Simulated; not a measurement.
# SeRb2Cl6, PBEsol: a self-consistent calculation at fixed positions

Program: an electronic-structure code (development build), plane waves with its own PAW datasets. The cell is strained, with displaced atoms. It was generated, and needn't be a real material.

## Input

Lengths are in Å, energies in eV and positions fractional. Keys for the starting density, mixing and convergence are left out.

```yaml
crystal:
  lattice:
    - [-0.351289, 5.145395, 5.19368]
    - [4.826801, -0.118364, 4.960755]
    - [4.903722, 4.989391, -0.195285]
  atoms:
    - { symbol: Se, position: [0.013163, 0.990569, 0.968722] }
    - { symbol: Rb, position: [0.252037, 0.261535, 0.270292] }
    - { symbol: Rb, position: [0.725978, 0.766693, 0.767796] }
    - { symbol: Cl, position: [0.761113, 0.231712, 0.196762] }
    - { symbol: Cl, position: [0.261664, 0.735039, 0.22038] }
    - { symbol: Cl, position: [0.267477, 0.781424, 0.719998] }
    - { symbol: Cl, position: [0.743592, 0.288893, 0.700284] }
    - { symbol: Cl, position: [0.228567, 0.229815, 0.751073] }
    - { symbol: Cl, position: [0.736221, 0.773648, 0.262649] }
kpoints:
  mp_grid: { grid: [3, 3, 3], shift: [0.5, 0.0, 0.5] }
magnetization:
  spin_polarized: false
scf:
  occupations: { method: cold, width: 0.0174 }
  lower_state_search: "off"
hamiltonian:
  pseudopotentials: { kind: paw }
  xc: pbesol
basis:
  ecutwfc: 420
```

## Result

- Free energy: -18232.4220 eV per cell, -2025.8247 eV per atom (its zero depends on the PAW datasets)
- Energy extrapolated to zero smearing: -18232.4220 eV per cell
- Valence electrons: 76
- k-points at the start of the run: 14
- Spin: not polarised

Electrons near each atom are the smooth valence density's integral over a sphere (radii in Å: Se 1.40, Rb 1.40, Cl 1.28). The spheres may overlap, only waves up to 11 Å⁻¹ are summed, and the values aren't ionic charges.

| Atom | Electrons |
|---|---|
| Se 1 | 14.70 |
| Rb 2 | 7.44 |
| Rb 3 | 7.43 |
| Cl 4 | 6.16 |
| Cl 5 | 6.10 |
| Cl 6 | 6.18 |
| Cl 7 | 6.07 |
| Cl 8 | 6.16 |
| Cl 9 | 6.11 |

Long-wave Fourier components of the smooth valence density, as the integral over the cell of the density times exp(-iG·r), in electrons:

| h k l | d, Å | Re | Im |
|---|---|---|---|
| 1 0 0 | 6.189 | 12.3 | -1.02 |
| 0 0 1 | 5.941 | 13.3 | 2.74 |
| 0 1 0 | 5.825 | 15.6 | 0.85 |
| 1 1 1 | 5.643 | 20.3 | 2.94 |
| 1 1 0 | 5.161 | 11.3 | -3.63 |
| 1 0 1 | 5.121 | 11.5 | 2.26 |
| 0 1 1 | 5.022 | 11.4 | 5.03 |
| 1 0 -1 | 3.760 | 13.0 | -1.93 |
| 1 -1 0 | 3.686 | 13.1 | 0.94 |
| 2 1 1 | 3.642 | 13.1 | -1.99 |
| 0 1 -1 | 3.628 | 13.3 | -1.42 |
| 1 1 2 | 3.493 | 13.3 | -4.64 |
| 1 2 1 | 3.458 | 13.3 | 0.09 |
| 2 1 0 | 3.197 | 9.91 | -1.17 |

This state isn't known to be the ground state.
